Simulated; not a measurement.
# H2Sb2Sr2, r2SCAN: a self-consistent calculation at fixed positions

Program: an electronic-structure code (development build), plane waves with its own PAW datasets. The cell is a known structure type with other elements put in, at an estimated volume. It was generated, and needn't be a real material.

## Input

Lengths are in Å, energies in eV and positions fractional. Keys for the starting density, mixing and convergence are left out.

```yaml
crystal:
  lattice:
    - [2.238404, 3.877027, 0.0]
    - [-2.238404, 3.877027, 0.0]
    - [0.0, 0.0, 8.021026]
  atoms:
    - { symbol: H, position: [0.0, 0.0, 0.0] }
    - { symbol: H, position: [0.0, 0.0, 0.5] }
    - { symbol: Sb, position: [0.3333, 0.3334, 0.75] }
    - { symbol: Sb, position: [0.6666, 0.6667, 0.25] }
    - { symbol: Sr, position: [0.3333, 0.3334, 0.25] }
    - { symbol: Sr, position: [0.6666, 0.6667, 0.75] }
kpoints:
  mp_grid: { grid: [5, 5, 3], shift: [0.0, 0.0, 0.0] }
magnetization:
  spin_polarized: false
scf:
  occupations: { method: fermi_dirac }
  lower_state_search: "off"
hamiltonian:
  pseudopotentials: { kind: paw }
  xc: r2scan
basis:
  ecutwfc: 500
```

## Result

- Free energy: -20132.6811 eV per cell, -3355.4468 eV per atom (its zero depends on the PAW datasets)
- Energy extrapolated to zero smearing: -20132.6293 eV per cell
- Valence electrons: 52
- k-points at the start of the run: 18
- Spin: not polarised

Electrons near each atom are the smooth valence density's integral over a sphere (radii in Å: H 0.66, Sb 1.40, Sr 1.40). The spheres may overlap, only waves up to 11 Å⁻¹ are summed, and the values aren't ionic charges.

| Atom | Electrons |
|---|---|
| H 1 | 0.48 |
| H 2 | 0.48 |
| Sb 3 | 13.44 |
| Sb 4 | 13.44 |
| Sr 5 | 8.47 |
| Sr 6 | 8.47 |

Long-wave Fourier components of the smooth valence density, as its integral over the cell times exp(-iG·r), in electrons:

| h k l | d, Å | Re | Im |
|---|---|---|---|
| 0 0 2 | 4.011 | -32.7 | 0.00 |
| 0 1 0 | 3.877 | -15.0 | 0.01 |
| 1 0 0 | 3.877 | -15.0 | -0.01 |
| 1 1 0 | 3.877 | -15.0 | 0.00 |
| 0 1 1 | 3.491 | 7.98 | 0.00 |
| 0 1 -1 | 3.491 | -7.98 | 0.00 |
| 1 0 1 | 3.491 | 7.98 | 0.00 |
| 1 0 -1 | 3.491 | -7.98 | 0.00 |
| 1 1 1 | 3.491 | -7.98 | 0.00 |
| 1 1 -1 | 3.491 | 7.98 | 0.00 |
| 0 1 2 | 2.788 | 13.8 | 0.00 |
| 0 1 -2 | 2.788 | 13.8 | 0.00 |
| 1 0 2 | 2.788 | 13.8 | 0.00 |
| 1 0 -2 | 2.788 | 13.8 | 0.00 |

This state isn't known to be the ground state.
